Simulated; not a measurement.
# O2Cu6, LDA: a self-consistent calculation at fixed positions

Program: an electronic-structure code (development build), plane waves with its own PAW datasets. The cell is a known structure type with other elements put in, at an estimated volume. It was generated, and needn't be a real material.

## Input

Lengths are in Å, energies in eV and positions fractional. Keys for the starting density, mixing and convergence are left out.

```yaml
crystal:
  lattice:
    - [5.087042, 0.0, 0.0]
    - [-2.543521, 4.405511, 0.0]
    - [0.0, 0.0, 4.058066]
  atoms:
    - { symbol: O, position: [0.3333, 0.6667, 0.25] }
    - { symbol: O, position: [0.6666, 0.3333, 0.75] }
    - { symbol: Cu, position: [0.833, 0.666, 0.25], spin: 1, spin_axis: [-0.70464, 0.59579, 0.38538] }
    - { symbol: Cu, position: [0.167, 0.833, 0.75], spin: 1, spin_axis: [0.60444, -0.58093, 0.54514] }
    - { symbol: Cu, position: [0.334, 0.167, 0.25], spin: 1, spin_axis: [0.2751, -0.12832, -0.95281] }
    - { symbol: Cu, position: [0.167, 0.334, 0.75], spin: 1, spin_axis: [0.39796, 0.55428, 0.73103] }
    - { symbol: Cu, position: [0.833, 0.167, 0.25], spin: 1, spin_axis: [-0.87915, -0.11509, 0.46243] }
    - { symbol: Cu, position: [0.666, 0.833, 0.75], spin: 1, spin_axis: [-0.53635, 0.48544, -0.69042] }
kpoints:
  mp_grid: { grid: [4, 4, 5], shift: [0.0, 0.0, 0.5] }
magnetization:
  noncollinear: true
  spin_orbit: false
scf:
  occupations: { method: fermi_dirac, width: 0.04 }
hamiltonian:
  pseudopotentials: { kind: paw }
  xc: lda
basis:
  ecutwfc: 420
```

## Result

- Free energy: -40437.3112 eV per cell, -5054.6639 eV per atom (its zero depends on the PAW datasets)
- Energy extrapolated to zero smearing: -40437.3040 eV per cell
- Valence electrons: 126
- k-points at the start of the run: 48
- Spin: spinor wavefunctions, with every site's spin moment under 0.01 μB

Electrons near each atom are the smooth valence density's integral over a sphere (radii in Å: O 0.95, Cu 1.40). The spheres may overlap, only waves up to 11 Å⁻¹ are summed, and the values aren't ionic charges.

| Atom | Electrons |
|---|---|
| O 1 | 5.38 |
| O 2 | 5.38 |
| Cu 3 | 18.59 |
| Cu 4 | 18.59 |
| Cu 5 | 18.59 |
| Cu 6 | 18.59 |
| Cu 7 | 18.59 |
| Cu 8 | 18.59 |

Long-wave Fourier components of the smooth valence density, as its integral over the cell times exp(-iG·r), in electrons:

| h k l | d, Å | Re | Im |
|---|---|---|---|
| 0 1 0 | 4.405 | 11.2 | 0.00 |
| 1 0 0 | 4.405 | 11.2 | 0.00 |
| 1 -1 0 | 4.405 | 11.2 | 0.00 |
| 0 1 1 | 2.985 | -17.7 | 0.00 |
| 0 1 -1 | 2.985 | 17.7 | 0.00 |
| 1 0 1 | 2.985 | 17.7 | 0.00 |
| 1 0 -1 | 2.985 | -17.7 | 0.00 |
| 1 -1 1 | 2.985 | -17.7 | 0.00 |
| 1 -1 -1 | 2.985 | 17.7 | 0.00 |
| 1 1 0 | 2.543 | -19.0 | 0.00 |
| 1 -2 0 | 2.543 | -19.0 | 0.00 |
| 2 -1 0 | 2.543 | -19.0 | 0.00 |
| 0 2 0 | 2.203 | -40.0 | 0.00 |
| 2 0 0 | 2.203 | -40.0 | 0.00 |

This state isn't known to be the ground state.
